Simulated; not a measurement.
# Y2Pt4, r2SCAN: a self-consistent calculation at fixed positions

Program: an electronic-structure code (development build), plane waves with its own PAW datasets. The cell matches entry 2310882 of the Crystallography Open Database, at 0.971 times its volume per atom.

## Input

Lengths are in Å, energies in eV and positions fractional. Keys for the starting density, mixing and convergence are left out.

```yaml
crystal:
  lattice:
    - [0.0, 3.757867, 3.757867]
    - [3.757867, 0.0, 3.757867]
    - [3.757867, 3.757867, 0.0]
  atoms:
    - { symbol: "Y", position: [0.0, 0.0, 0.0] }
    - { symbol: "Y", position: [0.25, 0.25, 0.25] }
    - { symbol: Pt, position: [0.625, 0.625, 0.625] }
    - { symbol: Pt, position: [0.125, 0.625, 0.625] }
    - { symbol: Pt, position: [0.625, 0.625, 0.125] }
    - { symbol: Pt, position: [0.625, 0.125, 0.625] }
kpoints:
  mp_grid: { grid: [4, 4, 4], shift: [0.0, 0.0, 0.0] }
magnetization:
  spin_polarized: false
scf:
  occupations: { method: fermi_dirac }
  lower_state_search: "off"
hamiltonian:
  pseudopotentials: { kind: paw }
  xc: r2scan
basis:
  ecutwfc: 500
```

## Result

- Free energy: -57873.6189 eV per cell, -9645.6031 eV per atom (its zero depends on the PAW datasets)
- Energy extrapolated to zero smearing: -57873.5686 eV per cell
- Valence electrons: 94
- k-points at the start of the run: 8
- Spin: not polarised

Electrons near each atom are the smooth valence density's integral over a sphere (radii in Å: Y 1.40, Pt 1.40). The spheres may overlap, only waves up to 11 Å⁻¹ are summed, and the values aren't ionic charges.

| Atom | Electrons |
|---|---|
| Y 1 | 8.92 |
| Y 2 | 8.92 |
| Pt 3 | 17.29 |
| Pt 4 | 17.29 |
| Pt 5 | 17.29 |
| Pt 6 | 17.29 |

Long-wave Fourier components of the smooth valence density, as its integral over the cell times exp(-iG·r), in electrons:

| h k l | d, Å | Re | Im |
|---|---|---|---|
| 0 1 0 | 4.339 | -12.5 | 12.5 |
| 1 0 0 | 4.339 | -12.5 | 12.5 |
| 0 0 1 | 4.339 | -12.5 | 12.5 |
| 1 1 1 | 4.339 | -12.5 | -12.5 |
| 1 -1 0 | 2.657 | 8.83 | 0.00 |
| 1 2 1 | 2.657 | 8.83 | 0.00 |
| 2 1 1 | 2.657 | 8.83 | 0.00 |
| 0 1 -1 | 2.657 | 8.83 | 0.00 |
| 1 0 -1 | 2.657 | 8.83 | 0.00 |
| 1 1 2 | 2.657 | 8.83 | 0.00 |
| 0 2 1 | 2.266 | 14.6 | 14.6 |
| 2 0 1 | 2.266 | 14.6 | 14.6 |
| 2 2 1 | 2.266 | 14.6 | -14.6 |
| 1 1 -1 | 2.266 | 14.6 | -14.6 |

This state isn't known to be the ground state.
